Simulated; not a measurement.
# SiCs2F6, r2SCANh: a self-consistent calculation at fixed positions

Program: an electronic-structure code (development build), plane waves with its own PAW datasets. The cell matches entry 1010285 of the Crystallography Open Database, at 1.001 times its volume per atom.

## Input

Lengths are in Å, energies in eV and positions fractional. Keys for the starting density, mixing and convergence are left out.

```yaml
crystal:
  lattice:
    - [0.0, 4.44698, 4.44698]
    - [4.44698, 0.0, 4.44698]
    - [4.44698, 4.44698, 0.0]
  atoms:
    - { symbol: Si, position: [0.0, 0.0, 0.0] }
    - { symbol: Cs, position: [0.25, 0.25, 0.25] }
    - { symbol: Cs, position: [0.75, 0.75, 0.75] }
    - { symbol: F, position: [0.79, 0.21, 0.21] }
    - { symbol: F, position: [0.21, 0.79, 0.21] }
    - { symbol: F, position: [0.21, 0.79, 0.79] }
    - { symbol: F, position: [0.79, 0.21, 0.79] }
    - { symbol: F, position: [0.21, 0.21, 0.79] }
    - { symbol: F, position: [0.79, 0.79, 0.21] }
kpoints:
  mp_grid: { grid: [2, 2, 2], shift: [0, 0, 0] }
magnetization:
  spin_polarized: false
scf:
  occupations: { method: fermi_dirac }
hamiltonian:
  pseudopotentials: { kind: paw }
  xc: r2scanh
basis:
  ecutwfc: 500
```

## Result

The hybrid ran on the mesh above. Its free energy and density were then corrected to a 4×4×4 mesh, by adding the change that an r2SCAN run showed between the two meshes.

- Free energy: -16880.1403 eV per cell, -1875.5711 eV per atom (its zero depends on the PAW datasets)
- Valence electrons: 64
- k-points at the start of the run: 3
- Spin: not polarised

Electrons near each atom are the smooth valence density's integral over a sphere (radii in Å: Si 1.40, Cs 1.40, F 0.96). The spheres may overlap, only waves up to 11 Å⁻¹ are summed, and the values aren't ionic charges.

| Atom | Electrons |
|---|---|
| Si 1 | 4.64 |
| Cs 2 | 6.69 |
| Cs 3 | 6.69 |
| F 4 | 6.74 |
| F 5 | 6.74 |
| F 6 | 6.74 |
| F 7 | 6.74 |
| F 8 | 6.74 |
| F 9 | 6.74 |

Long-wave Fourier components of the smooth valence density, as its integral over the cell times exp(-iG·r), in electrons:

| h k l | d, Å | Re | Im |
|---|---|---|---|
| 0 0 1 | 5.135 | 11.9 | 0.00 |
| 0 1 0 | 5.135 | 11.9 | 0.00 |
| 1 0 0 | 5.135 | 11.9 | 0.00 |
| 1 1 1 | 5.135 | 11.9 | 0.00 |
| 0 1 1 | 4.447 | 5.59 | 0.00 |
| 1 0 1 | 4.447 | 5.59 | 0.00 |
| 1 1 0 | 4.447 | 5.59 | 0.00 |
| 0 1 -1 | 3.144 | -1.08 | 0.00 |
| 1 0 -1 | 3.144 | -1.08 | 0.00 |
| 1 1 2 | 3.144 | -1.08 | 0.00 |
| 1 -1 0 | 3.144 | -1.08 | 0.00 |
| 1 2 1 | 3.144 | -1.08 | 0.00 |
| 2 1 1 | 3.144 | -1.08 | 0.00 |
| 0 1 2 | 2.682 | -1.47 | 0.00 |

This state isn't known to be the ground state.
